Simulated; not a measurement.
# Sb4In4, a composed functional: a self-consistent calculation at fixed positions

Program: an electronic-structure code (development build), plane waves with its own PAW datasets. The cell is a crystal's, with a point defect. It was generated, and needn't be a real material.

## Input

Lengths are in Å, energies in eV and positions fractional. Keys for the starting density, mixing and convergence are left out.

```yaml
crystal:
  lattice:
    - [-3.232316, 3.439114, 6.671774]
    - [3.233036, -3.391963, 6.648559]
    - [3.087515, 3.270377, 0.011968]
  atoms:
    - { symbol: Sb, position: [0.113502, 0.162974, 0.447939] }
    - { symbol: Sb, position: [0.156443, 0.596725, 0.950201] }
    - { symbol: Sb, position: [0.625954, 0.108128, 0.011554] }
    - { symbol: In, position: [0.617637, 0.595898, 0.486789] }
    - { symbol: In, position: [0.989531, 0.950115, 0.007454] }
    - { symbol: Sb, position: [0.009563, 0.499418, 0.485779] }
    - { symbol: In, position: [0.460999, 0.032234, 0.524956] }
    - { symbol: In, position: [0.489585, 0.494658, 0.000413] }
kpoints:
  mp_grid: { grid: [3, 3, 4], shift: [0.0, 0.0, 0.0] }
magnetization:
  spin_polarized: false
scf:
  occupations: { method: cold, width: 0.0254 }
  lower_state_search: "off"
hamiltonian:
  pseudopotentials: { kind: paw }
  xc:
    exchange: { pbe: { weight: 1.0, kappa: 1.122, mu: 0.2338 } }
    correlation: pbesol
basis:
  ecutwfc: 420
```

## Result

- Free energy: -48542.6566 eV per cell, -6067.8321 eV per atom (its zero depends on the PAW datasets)
- Energy extrapolated to zero smearing: -48542.6568 eV per cell
- Valence electrons: 112
- k-points at the start of the run: 19
- Spin: not polarised

Electrons near each atom are the smooth valence density's integral over a sphere (radii in Å: Sb 1.40, In 1.40). The spheres may overlap, only waves up to 11 Å⁻¹ are summed, and the values aren't ionic charges.

| Atom | Electrons |
|---|---|
| Sb 1 | 13.22 |
| Sb 2 | 13.29 |
| Sb 3 | 13.17 |
| In 4 | 11.46 |
| In 5 | 11.42 |
| Sb 6 | 13.24 |
| In 7 | 11.50 |
| In 8 | 11.62 |

Long-wave Fourier components of the smooth valence density, as its integral over the cell times exp(-iG·r), in electrons:

| h k l | d, Å | Re | Im |
|---|---|---|---|
| 1 0 0 | 7.692 | 1.62 | -6.22 |
| 0 1 0 | 7.658 | -5.76 | -4.97 |
| 1 1 0 | 6.660 | -3.30 | 7.71 |
| 1 -1 0 | 4.695 | -2.31 | 2.14 |
| 0 0 1 | 4.490 | 0.23 | -1.77 |
| 2 1 0 | 4.021 | -4.28 | 5.05 |
| 1 2 0 | 4.007 | -7.60 | 10.4 |
| 1 0 1 | 3.963 | -2.81 | 0.08 |
| 0 1 -1 | 3.948 | 7.99 | 9.44 |
| 2 0 0 | 3.846 | 34.7 | -34.7 |
| 0 2 0 | 3.829 | 39.5 | -35.8 |
| 0 1 1 | 3.803 | -0.95 | 4.35 |
| 1 0 -1 | 3.798 | -6.35 | 4.75 |
| 1 1 1 | 3.732 | 28.9 | 42.3 |

This state isn't known to be the ground state.
